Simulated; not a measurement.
# ZnWO6Sr2, r2SCAN: a self-consistent calculation at fixed positions

Program: an electronic-structure code (development build), plane waves with its own PAW datasets. The cell is strained, with displaced atoms. It was generated, and needn't be a real material.

## Input

Lengths are in Å, energies in eV and positions fractional. Keys for the starting density, mixing and convergence are left out.

```yaml
crystal:
  lattice:
    - [0.067687, 3.904404, 3.883661]
    - [3.977818, -0.043807, 3.995155]
    - [3.90247, 3.940549, 0.031541]
  atoms:
    - { symbol: Zn, position: [0.476557, 0.530849, 0.497183] }
    - { symbol: W, position: [0.991756, 0.067375, 0.96127] }
    - { symbol: O, position: [0.739029, 0.274003, 0.268772] }
    - { symbol: O, position: [0.273364, 0.745425, 0.243809] }
    - { symbol: O, position: [0.289312, 0.742044, 0.708073] }
    - { symbol: O, position: [0.71177, 0.332728, 0.690808] }
    - { symbol: O, position: [0.294374, 0.280296, 0.706063] }
    - { symbol: O, position: [0.701421, 0.723905, 0.246677] }
    - { symbol: Sr, position: [0.255651, 0.251793, 0.251434] }
    - { symbol: Sr, position: [0.764826, 0.763259, 0.721232] }
kpoints:
  mp_grid: { grid: [4, 4, 4], shift: [0.5, 0.5, 0.0] }
magnetization:
  spin_polarized: false
scf:
  occupations: { method: fermi_dirac, width: 0.035 }
  lower_state_search: "off"
hamiltonian:
  pseudopotentials: { kind: paw }
  xc: r2scan
basis:
  ecutwfc: 500
```

## Result

- Free energy: -24244.8120 eV per cell, -2424.4812 eV per atom (its zero depends on the PAW datasets)
- Energy extrapolated to zero smearing: -24244.8116 eV per cell
- Valence electrons: 82
- k-points at the start of the run: 32
- Spin: not polarised

Electrons near each atom are the smooth valence density's integral over a sphere (radii in Å: Zn 1.40, W 1.40, O 0.95, Sr 1.40). The spheres may overlap, only waves up to 11 Å⁻¹ are summed, and the values aren't ionic charges.

| Atom | Electrons |
|---|---|
| Zn 1 | 15.50 |
| W 2 | 12.19 |
| O 3 | 5.71 |
| O 4 | 5.71 |
| O 5 | 5.80 |
| O 6 | 5.77 |
| O 7 | 5.80 |
| O 8 | 5.77 |
| Sr 9 | 8.04 |
| Sr 10 | 8.07 |

Long-wave Fourier components of the smooth valence density, as its integral over the cell times exp(-iG·r), in electrons:

| h k l | d, Å | Re | Im |
|---|---|---|---|
| 0 1 0 | 4.620 | -5.88 | -1.21 |
| 1 1 1 | 4.553 | -5.48 | -1.33 |
| 0 0 1 | 4.503 | -6.57 | 1.33 |
| 1 0 0 | 4.448 | -6.28 | -0.96 |
| 1 0 1 | 3.944 | 16.9 | 3.02 |
| 1 1 0 | 3.921 | 16.9 | -5.85 |
| 0 1 1 | 3.904 | 16.7 | -2.96 |
| 1 2 1 | 2.819 | 14.4 | -7.98 |
| 0 1 -1 | 2.809 | 14.7 | -3.22 |
| 1 -1 0 | 2.777 | 14.6 | 3.89 |
| 1 1 2 | 2.773 | 14.5 | 1.81 |
| 2 1 1 | 2.753 | 16.0 | -3.18 |
| 1 0 -1 | 2.717 | 14.9 | -0.37 |
| 1 2 0 | 2.403 | -2.21 | -0.93 |

This state isn't known to be the ground state.
